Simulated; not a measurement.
# BiGd2Sb2, a composed functional: a self-consistent calculation at fixed positions

Program: an electronic-structure code (development build), plane waves with its own PAW datasets. The cell is a known structure type with other elements put in, then strained and with its atoms displaced. It was generated, and needn't be a real material.

## Input

Lengths are in Å, energies in eV and positions fractional. Keys for the starting density, mixing and convergence are left out.

```yaml
crystal:
  lattice:
    - [-2.390721, 3.719184, 4.884883]
    - [4.673488, -0.031167, -0.028166]
    - [2.34083, 3.655721, -4.859803]
  atoms:
    - { symbol: Bi, position: [0.017301, 0.03028, 0.034212] }
    - { symbol: Gd, position: [0.716164, 0.238189, 0.242307] }
    - { symbol: Gd, position: [0.286767, 0.809462, 0.722125] }
    - { symbol: Sb, position: [0.682858, 0.415984, 0.723321] }
    - { symbol: Sb, position: [0.291001, 0.512121, 0.240483] }
kpoints:
  mp_grid: { grid: [3, 4, 3], shift: [0.5, 0.5, 0.0] }
magnetization:
  spin_polarized: false
scf:
  occupations: { method: fermi_dirac }
  lower_state_search: "off"
hamiltonian:
  pseudopotentials: { kind: paw }
  xc: { exchange: { slater: 0.72, rpbe: 0.28 }, correlation: lyp }
basis:
  ecutwfc: 420
```

## Result

- Free energy: -43000.3623 eV per cell, -8600.0725 eV per atom (its zero depends on the PAW datasets)
- Energy extrapolated to zero smearing: -42999.4508 eV per cell
- Valence electrons: 81
- k-points at the start of the run: 18
- Spin: not polarised

Electrons near each atom are the smooth valence density's integral over a sphere (radii in Å: Bi 1.40, Gd 1.40, Sb 1.40). The spheres may overlap, only waves up to 11 Å⁻¹ are summed, and the values aren't ionic charges.

| Atom | Electrons |
|---|---|
| Bi 1 | 12.92 |
| Gd 2 | 15.78 |
| Gd 3 | 15.78 |
| Sb 4 | 13.15 |
| Sb 5 | 13.20 |

Long-wave Fourier components of the smooth valence density, as its integral over the cell times exp(-iG·r), in electrons:

| h k l | d, Å | Re | Im |
|---|---|---|---|
| 1 0 0 | 5.893 | -2.88 | -1.94 |
| 0 0 1 | 5.855 | 8.89 | -2.95 |
| 1 0 -1 | 4.858 | 7.44 | 3.79 |
| 1 -1 -1 | 4.231 | -10.1 | 8.89 |
| 0 1 0 | 4.192 | -4.72 | -7.67 |
| 1 -1 0 | 3.971 | -14.4 | -2.93 |
| 0 1 1 | 3.924 | -8.67 | -0.45 |
| 1 0 1 | 3.687 | 14.3 | -4.36 |
| 2 -1 -1 | 3.095 | 34.5 | 0.85 |
| 1 -1 -2 | 3.062 | 29.3 | 1.65 |
| 0 1 -1 | 3.054 | 23.4 | -5.63 |
| 1 1 0 | 3.043 | 36.8 | -2.06 |
| 2 0 -1 | 2.973 | 7.53 | -1.88 |
| 1 0 -2 | 2.958 | 18.1 | 0.18 |

This state isn't known to be the ground state.
